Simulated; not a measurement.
# Se7KAs2In, PBE: a self-consistent calculation at fixed positions

Program: an electronic-structure code (development build), plane waves with its own PAW datasets. The cell is a known structure type with other elements put in, at an estimated volume. It was generated, and needn't be a real material.

## Input

Lengths are in Å, energies in eV and positions fractional. Keys for the starting density, mixing and convergence are left out.

```yaml
crystal:
  lattice:
    - [4.604267, 5.245084, 0.0]
    - [4.604267, -5.245084, 0.0]
    - [1.028823, 0.0, -6.565455]
  atoms:
    - { symbol: Se, position: [0.7083, 0.6281, 0.296] }
    - { symbol: Se, position: [0.3719, 0.2917, 0.704] }
    - { symbol: Se, position: [0.8905, 0.5137, 0.824] }
    - { symbol: Se, position: [0.4863, 0.1095, 0.176] }
    - { symbol: K, position: [0.916, 0.084, 0.5] }
    - { symbol: As, position: [0.9627, 0.6395, 0.0868] }
    - { symbol: As, position: [0.3605, 0.0373, 0.9132] }
    - { symbol: In, position: [0.5, 0.5, 0.0] }
    - { symbol: Se, position: [0.0375, 0.9625, 0.0] }
    - { symbol: Se, position: [0.1772, 0.5294, 0.2538] }
    - { symbol: Se, position: [0.4706, 0.8228, 0.7462] }
kpoints:
  mp_grid: { grid: [3, 3, 3], shift: [0.5, 0.5, 0.0] }
magnetization:
  spin_polarized: false
scf:
  occupations: { method: fermi_dirac }
  lower_state_search: "off"
hamiltonian:
  pseudopotentials: { kind: paw }
  xc: pbe
basis:
  ecutwfc: 420
```

## Result

- Free energy: -55131.7560 eV per cell, -5011.9778 eV per atom (its zero depends on the PAW datasets)
- Energy extrapolated to zero smearing: -55131.7559 eV per cell
- Valence electrons: 164
- k-points at the start of the run: 10
- Spin: not polarised

Electrons near each atom are the smooth valence density's integral over a sphere (radii in Å: Se 1.40, K 1.40, As 1.40, In 1.40). The spheres may overlap, only waves up to 11 Å⁻¹ are summed, and the values aren't ionic charges.

| Atom | Electrons |
|---|---|
| Se 1 | 15.24 |
| Se 2 | 15.24 |
| Se 3 | 15.23 |
| Se 4 | 15.23 |
| K 5 | 7.79 |
| As 6 | 15.12 |
| As 7 | 15.12 |
| In 8 | 11.38 |
| Se 9 | 15.29 |
| Se 10 | 15.24 |
| Se 11 | 15.24 |

Long-wave Fourier components of the smooth valence density, as its integral over the cell times exp(-iG·r), in electrons:

| h k l | d, Å | Re | Im |
|---|---|---|---|
| 0 1 0 | 6.873 | -11.2 | 11.0 |
| 1 0 0 | 6.873 | -11.2 | -11.0 |
| 0 0 1 | 6.566 | 45.4 | 0.00 |
| 1 -1 0 | 5.245 | 2.69 | -33.6 |
| 0 1 1 | 5.052 | 13.2 | 23.7 |
| 1 0 1 | 5.052 | 13.2 | -23.7 |
| 1 1 0 | 4.549 | -32.8 | 0.00 |
| 0 1 -1 | 4.492 | -6.47 | -4.37 |
| 1 0 -1 | 4.492 | -6.47 | 4.37 |
| 1 -1 1 | 4.098 | -5.41 | -34.1 |
| 1 -1 -1 | 4.098 | -5.41 | -34.1 |
| 1 1 1 | 4.043 | 18.0 | 0.00 |
| 1 1 -1 | 3.494 | -27.3 | 0.00 |
| 0 2 0 | 3.437 | 36.1 | -29.2 |

This state isn't known to be the ground state.
